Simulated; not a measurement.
# Se8Cu2K2Er3Y, PBE +U: a self-consistent calculation at fixed positions

Program: an electronic-structure code (development build), plane waves with its own PAW datasets. The cell is a crystal's, with a point defect. It was generated, and needn't be a real material.

## Input

Lengths are in Å, energies in eV and positions fractional. Keys for the starting density, mixing and convergence are left out.

```yaml
crystal:
  lattice:
    - [3.938874, -0.036446, -0.148091]
    - [2.031129, -6.891235, -0.093925]
    - [0.516003, -0.040922, -14.151673]
  atoms:
    - { symbol: Se, position: [0.43571, 0.153625, 0.761509] }
    - { symbol: Se, position: [0.524977, 0.866746, 0.256534] }
    - { symbol: Cu, position: [0.842129, 0.311459, 0.741257] }
    - { symbol: Cu, position: [0.174494, 0.669, 0.257727] }
    - { symbol: K, position: [0.097174, 0.753339, 0.742229] }
    - { symbol: K, position: [0.861851, 0.246989, 0.229642] }
    - { symbol: Se, position: [0.688399, 0.537941, 0.875529] }
    - { symbol: Se, position: [0.263511, 0.462005, 0.390001] }
    - { symbol: Se, position: [0.292479, 0.467939, 0.11183] }
    - { symbol: Se, position: [0.722143, 0.533176, 0.600444] }
    - { symbol: Se, position: [0.919567, 0.041611, 0.014063] }
    - { symbol: Se, position: [0.994552, 0.980689, 0.488728] }
    - { symbol: Er, position: [0.585437, 0.753525, 0.071216] }
    - { symbol: "Y", position: [0.360463, 0.285044, 0.567694] }
    - { symbol: Er, position: [0.361256, 0.263457, 0.936978] }
    - { symbol: Er, position: [0.660369, 0.701281, 0.424582] }
kpoints:
  mp_grid: { grid: [5, 3, 2], shift: [0.0, 0.5, 0.5] }
magnetization:
  spin_polarized: false
scf:
  occupations: { method: fermi_dirac }
hamiltonian:
  pseudopotentials: { kind: paw }
  xc: pbe
  hubbard:
    projectors: all-electron-ortho-atomic
    sites:
      - { species: Cu, l: d, u_eff: 5.8 }
      - { species: Er, l: f, u_eff: 5.03 }
total_charge: -1
basis:
  ecutwfc: 420
```

## Result

- Free energy: -100188.5122 eV per cell, -6261.7820 eV per atom (its zero depends on the PAW datasets)
- Energy extrapolated to zero smearing: -100188.3816 eV per cell
- Valence electrons: 262
- k-points at the start of the run: 15
- Spin: not polarised

Electrons near each atom are the smooth valence density's integral over a sphere (radii in Å: Se 1.40, Cu 1.40, K 1.40, Er 1.40, Y 1.40). The spheres may overlap, only waves up to 11 Å⁻¹ are summed, and the values aren't ionic charges.

| Atom | Electrons |
|---|---|
| Se 1 | 15.39 |
| Se 2 | 15.31 |
| Cu 3 | 18.98 |
| Cu 4 | 18.89 |
| K 5 | 7.90 |
| K 6 | 7.91 |
| Se 7 | 15.16 |
| Se 8 | 15.36 |
| Se 9 | 15.22 |
| Se 10 | 15.32 |
| Se 11 | 15.21 |
| Se 12 | 15.05 |
| Er 13 | 20.12 |
| Y 14 | 8.95 |
| Er 15 | 20.22 |
| Er 16 | 20.30 |

Eigenvalues of the Hubbard occupation matrices (for one spin):

- Cu 3 3d: 0.97 0.98 0.98 0.99 0.99
- Cu 4 3d: 0.98 0.98 0.98 0.99 0.99
- Er 13 4f: 0.00 0.94 0.97 0.98 1.00 1.00 1.00
- Er 15 4f: 0.00 0.93 0.96 0.98 1.00 1.00 1.00
- Er 16 4f: 0.00 0.93 0.96 0.98 1.00 1.00 1.00

Long-wave Fourier components of the smooth valence density, as its integral over the cell times exp(-iG·r), in electrons:

| h k l | d, Å | Re | Im |
|---|---|---|---|
| 0 0 1 | 14.122 | 8.05 | -8.79 |
| 0 0 2 | 7.061 | 2.94 | 8.50 |
| 0 1 0 | 6.872 | -34.8 | 6.04 |
| 0 1 1 | 6.191 | 66.8 | -17.5 |
| 0 1 -1 | 6.168 | -51.0 | -15.8 |
| 0 1 2 | 4.936 | 12.9 | -0.28 |
| 0 1 -2 | 4.913 | 7.08 | 7.10 |
| 0 0 3 | 4.707 | 2.51 | -18.9 |
| 0 1 3 | 3.892 | 10.6 | -6.28 |
| 0 1 -3 | 3.875 | -4.95 | 0.54 |
| 1 1 0 | 3.797 | -4.47 | -4.84 |
| 1 0 0 | 3.761 | -24.6 | 7.99 |
| 1 1 1 | 3.735 | 14.0 | 7.83 |
| 1 0 1 | 3.699 | -42.6 | -3.30 |

This state isn't known to be the ground state.
